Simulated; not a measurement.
# TeYb, PBE: a self-consistent calculation at fixed positions

Program: an electronic-structure code (development build), plane waves with its own PAW datasets. The cell is strained, with displaced atoms. It was generated, and needn't be a real material.

## Input

Lengths are in Å, energies in eV and positions fractional. Keys for the starting density, mixing and convergence are left out.

```yaml
crystal:
  lattice:
    - [0.032793, 3.173707, 3.176882]
    - [3.188141, 0.007683, 3.201992]
    - [3.129654, 3.14033, 0.06617]
  atoms:
    - { symbol: Te, position: [0.000188, 0.999982, 0.013186] }
    - { symbol: Yb, position: [0.508913, 0.485294, 0.496787] }
kpoints:
  mp_grid: { grid: [5, 5, 5], shift: [0.5, 0.5, 0.0] }
magnetization:
  spin_polarized: false
scf:
  occupations: { method: fermi_dirac }
  lower_state_search: "off"
hamiltonian:
  pseudopotentials: { kind: paw }
  xc: pbe
basis:
  ecutwfc: 420
```

## Result

- Free energy: -20778.0304 eV per cell, -10389.0152 eV per atom (its zero depends on the PAW datasets)
- Energy extrapolated to zero smearing: -20778.0071 eV per cell
- Valence electrons: 40
- k-points at the start of the run: 63
- Spin: not polarised

Electrons near each atom are the smooth valence density's integral over a sphere (radii in Å: Te 1.40, Yb 1.40). The spheres may overlap, only waves up to 11 Å⁻¹ are summed, and the values aren't ionic charges.

| Atom | Electrons |
|---|---|
| Te 1 | 14.27 |
| Yb 2 | 22.03 |

Long-wave Fourier components of the smooth valence density, as the integral over the cell of the density times exp(-iG·r), in electrons:

| h k l | d, Å | Re | Im |
|---|---|---|---|
| 1 1 1 | 3.679 | -7.21 | -1.97 |
| 0 1 0 | 3.667 | -7.12 | -1.69 |
| 1 0 0 | 3.628 | -7.17 | 1.01 |
| 0 0 1 | 3.577 | -7.24 | -1.27 |
| 1 1 0 | 3.155 | 26.8 | 0.61 |
| 1 0 1 | 3.153 | 26.7 | -1.43 |
| 0 1 1 | 3.141 | 26.6 | 1.09 |
| 1 2 1 | 2.259 | 20.3 | 1.42 |
| 2 1 1 | 2.245 | 20.3 | -0.58 |
| 1 -1 0 | 2.235 | 20.1 | -1.98 |
| 1 1 2 | 2.216 | 19.9 | -0.11 |
| 0 1 -1 | 2.216 | 20.0 | 1.52 |
| 1 0 -1 | 2.195 | 19.8 | -0.45 |
| 2 2 1 | 1.923 | -5.86 | -1.55 |

This state isn't known to be the ground state.
